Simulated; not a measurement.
# B2Sr3La, PBE: a self-consistent calculation at fixed positions

Program: an electronic-structure code (development build), plane waves with its own PAW datasets. The cell is a known structure type with other elements put in, then strained and with its atoms displaced. It was generated, and needn't be a real material.

## Input

Lengths are in Å, energies in eV and positions fractional. Keys for the starting density, mixing and convergence are left out.

```yaml
crystal:
  lattice:
    - [3.270098, 6.038402, -0.147579]
    - [-3.46098, 6.148608, -0.168078]
    - [0.010993, -0.097739, 3.591081]
  atoms:
    - { symbol: B, position: [0.335518, 0.350499, 0.002898] }
    - { symbol: B, position: [0.667893, 0.674862, 0.039875] }
    - { symbol: Sr, position: [0.476518, 0.521702, 0.482921] }
    - { symbol: Sr, position: [0.510417, 0.9914, 0.491794] }
    - { symbol: Sr, position: [0.996796, 0.500822, 0.507203] }
    - { symbol: La, position: [0.011833, 0.002871, 0.011599] }
kpoints:
  mp_grid: { grid: [3, 3, 5], shift: [0.0, 0.0, 0.5] }
magnetization:
  spin_polarized: false
scf:
  occupations: { method: fermi_dirac }
  lower_state_search: "off"
hamiltonian:
  pseudopotentials: { kind: paw }
  xc: pbe
basis:
  ecutwfc: 420
```

## Result

- Free energy: -17189.0630 eV per cell, -2864.8438 eV per atom (its zero depends on the PAW datasets)
- Energy extrapolated to zero smearing: -17188.9448 eV per cell
- Valence electrons: 47
- k-points at the start of the run: 23
- Spin: not polarised

Electrons near each atom are the smooth valence density's integral over a sphere (radii in Å: B 1.15, Sr 1.40, La 1.40). The spheres may overlap, only waves up to 11 Å⁻¹ are summed, and the values aren't ionic charges.

| Atom | Electrons |
|---|---|
| B 1 | 2.47 |
| B 2 | 2.53 |
| Sr 3 | 8.27 |
| Sr 4 | 8.27 |
| Sr 5 | 8.29 |
| La 6 | 8.23 |

Long-wave Fourier components of the smooth valence density, as its integral over the cell times exp(-iG·r), in electrons:

| h k l | d, Å | Re | Im |
|---|---|---|---|
| 1 1 0 | 6.085 | -2.19 | -0.48 |
| 0 1 0 | 5.969 | -2.37 | 1.64 |
| 1 0 0 | 5.811 | -2.24 | -1.05 |
| 0 0 1 | 3.587 | -8.01 | -1.50 |
| 1 2 0 | 3.524 | 3.14 | -0.68 |
| 2 1 0 | 3.426 | 2.95 | -2.60 |
| 1 -1 0 | 3.364 | 2.67 | 1.90 |
| 1 1 -1 | 3.164 | 8.04 | 0.31 |
| 0 1 -1 | 3.117 | 6.95 | -0.85 |
| 1 0 -1 | 3.082 | 7.06 | -0.88 |
| 2 2 0 | 3.042 | 16.6 | -0.34 |
| 0 1 1 | 3.034 | 7.52 | -0.92 |
| 1 0 1 | 3.024 | 7.36 | 0.83 |
| 1 1 1 | 3.021 | 6.98 | -0.75 |

This state isn't known to be the ground state.
